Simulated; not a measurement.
# Co2Nb2O8, a composed functional: a self-consistent calculation at fixed positions

Program: an electronic-structure code (development build), plane waves with its own PAW datasets. The cell is disordered. It was generated, and needn't be a real material.

## Input

Lengths are in Å, energies in eV and positions fractional. Keys for the starting density, mixing and convergence are left out.

```yaml
crystal:
  lattice:
    - [5.090265, 0.064097, 0.322941]
    - [0.037857, 6.243239, 0.283659]
    - [0.378844, -0.421476, 4.531746]
  atoms:
    - { symbol: Co, position: [0.151972, 0.590275, 0.653979] }
    - { symbol: Co, position: [0.910198, 0.668456, 0.19788] }
    - { symbol: Nb, position: [0.077163, 0.086768, 0.374419] }
    - { symbol: Nb, position: [0.598687, 0.848772, 0.734528] }
    - { symbol: O, position: [0.563499, 0.005488, 0.248174] }
    - { symbol: O, position: [0.839585, 0.165465, 0.882871] }
    - { symbol: O, position: [0.106774, 0.925841, 0.857926] }
    - { symbol: O, position: [0.678425, 0.377626, 0.133267] }
    - { symbol: O, position: [0.074204, 0.353733, 0.996348] }
    - { symbol: O, position: [0.382234, 0.552365, 0.202982] }
    - { symbol: O, position: [0.430672, 0.364012, 0.882347] }
    - { symbol: O, position: [0.495975, 0.230482, 0.517341] }
kpoints:
  mp_grid: { grid: [4, 3, 4], shift: [0.5, 0.5, 0.0] }
magnetization:
  spin_polarized: false
scf:
  occupations: { method: fermi_dirac, width: 0.0844 }
  lower_state_search: "off"
hamiltonian:
  pseudopotentials: { kind: paw }
  xc: { exchange: rpw86, correlation: lyp }
basis:
  ecutwfc: 420
```

## Result

- Free energy: -24052.5960 eV per cell, -2004.3830 eV per atom (its zero depends on the PAW datasets)
- Energy extrapolated to zero smearing: -24052.4328 eV per cell
- Valence electrons: 108
- k-points at the start of the run: 24
- Spin: not polarised

Electrons near each atom are the smooth valence density's integral over a sphere (radii in Å: Co 1.39, Nb 1.40, O 0.95). The spheres may overlap, only waves up to 11 Å⁻¹ are summed, and the values aren't ionic charges.

| Atom | Electrons |
|---|---|
| Co 1 | 16.24 |
| Co 2 | 16.26 |
| Nb 3 | 10.71 |
| Nb 4 | 10.76 |
| O 5 | 5.48 |
| O 6 | 5.44 |
| O 7 | 5.50 |
| O 8 | 5.36 |
| O 9 | 5.45 |
| O 10 | 5.41 |
| O 11 | 5.36 |
| O 12 | 5.39 |

Long-wave Fourier components of the smooth valence density, as its integral over the cell times exp(-iG·r), in electrons:

| h k l | d, Å | Re | Im |
|---|---|---|---|
| 0 1 0 | 6.240 | -7.60 | 6.61 |
| 1 0 0 | 5.045 | 12.5 | -3.37 |
| 0 0 1 | 4.513 | 4.87 | -1.53 |
| 1 1 0 | 3.979 | -5.98 | 19.6 |
| 1 -1 0 | 3.870 | -4.77 | -0.67 |
| 0 1 -1 | 3.748 | -4.57 | -5.03 |
| 1 0 1 | 3.637 | 14.4 | 5.27 |
| 0 1 1 | 3.573 | -6.48 | -1.66 |
| 1 -1 1 | 3.170 | -14.6 | -11.1 |
| 1 0 -1 | 3.144 | -8.94 | 13.6 |
| 0 2 0 | 3.120 | 2.21 | -13.4 |
| 1 1 1 | 3.116 | -4.33 | 0.01 |
| 1 1 -1 | 2.869 | 8.63 | -10.8 |
| 1 -1 -1 | 2.750 | 20.6 | 7.07 |

This state isn't known to be the ground state.
